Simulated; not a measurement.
# YClSe2, a composed functional: a self-consistent calculation at fixed positions

Program: an electronic-structure code (development build), plane waves with its own PAW datasets. The cell is a known structure type with other elements put in, at an estimated volume. It was generated, and needn't be a real material.

## Input

Lengths are in Å, energies in eV and positions fractional. Keys for the starting density, mixing and convergence are left out.

```yaml
crystal:
  lattice:
    - [3.994698, 0.0, 0.0]
    - [-1.997349, 3.459516, 0.0]
    - [-1.997349, 1.153172, 7.515393]
  atoms:
    - { symbol: "Y", position: [0.5, 0.5, 0.5] }
    - { symbol: Cl, position: [0.0, 0.0, 0.0] }
    - { symbol: Se, position: [0.2309, 0.7691, 0.6927] }
    - { symbol: Se, position: [0.7691, 0.2309, 0.3073] }
kpoints:
  mp_grid: { grid: [5, 5, 3], shift: [0.5, 0.5, 0.5] }
magnetization:
  spin_polarized: false
scf:
  occupations: { method: fermi_dirac }
  lower_state_search: "off"
hamiltonian:
  pseudopotentials: { kind: paw }
  xc: { exchange: { rpbe: 0.12, slater: 0.88 }, correlation: lyp }
basis:
  ecutwfc: 420
```

## Result

- Free energy: -15477.2511 eV per cell, -3869.3128 eV per atom (its zero depends on the PAW datasets)
- Energy extrapolated to zero smearing: -15477.1720 eV per cell
- Valence electrons: 50
- k-points at the start of the run: 24
- Spin: not polarised

Electrons near each atom are the smooth valence density's integral over a sphere (radii in Å: Y 1.40, Cl 1.28, Se 1.40). The spheres may overlap, only waves up to 11 Å⁻¹ are summed, and the values aren't ionic charges.

| Atom | Electrons |
|---|---|
| Y 1 | 9.10 |
| Cl 2 | 5.92 |
| Se 3 | 14.95 |
| Se 4 | 14.95 |

Long-wave Fourier components of the smooth valence density, as its integral over the cell times exp(-iG·r), in electrons:

| h k l | d, Å | Re | Im |
|---|---|---|---|
| 0 0 1 | 7.515 | -13.6 | 0.00 |
| 0 0 2 | 3.758 | -7.30 | 0.00 |
| 0 1 0 | 3.420 | 0.92 | 0.00 |
| 1 0 0 | 3.420 | 0.92 | 0.00 |
| 1 -1 -1 | 3.420 | 0.91 | 0.00 |
| 0 1 1 | 3.307 | -12.6 | 0.00 |
| 1 0 -1 | 3.307 | -12.6 | 0.00 |
| 1 -1 0 | 3.307 | -12.6 | 0.00 |
| 0 1 -1 | 2.949 | 27.5 | 0.00 |
| 1 0 1 | 2.949 | 27.5 | 0.00 |
| 1 -1 -2 | 2.949 | 27.4 | 0.00 |
| 0 1 2 | 2.745 | 9.91 | 0.00 |
| 1 0 -2 | 2.745 | 9.91 | 0.00 |
| 1 -1 1 | 2.745 | 9.91 | 0.00 |

This state isn't known to be the ground state.
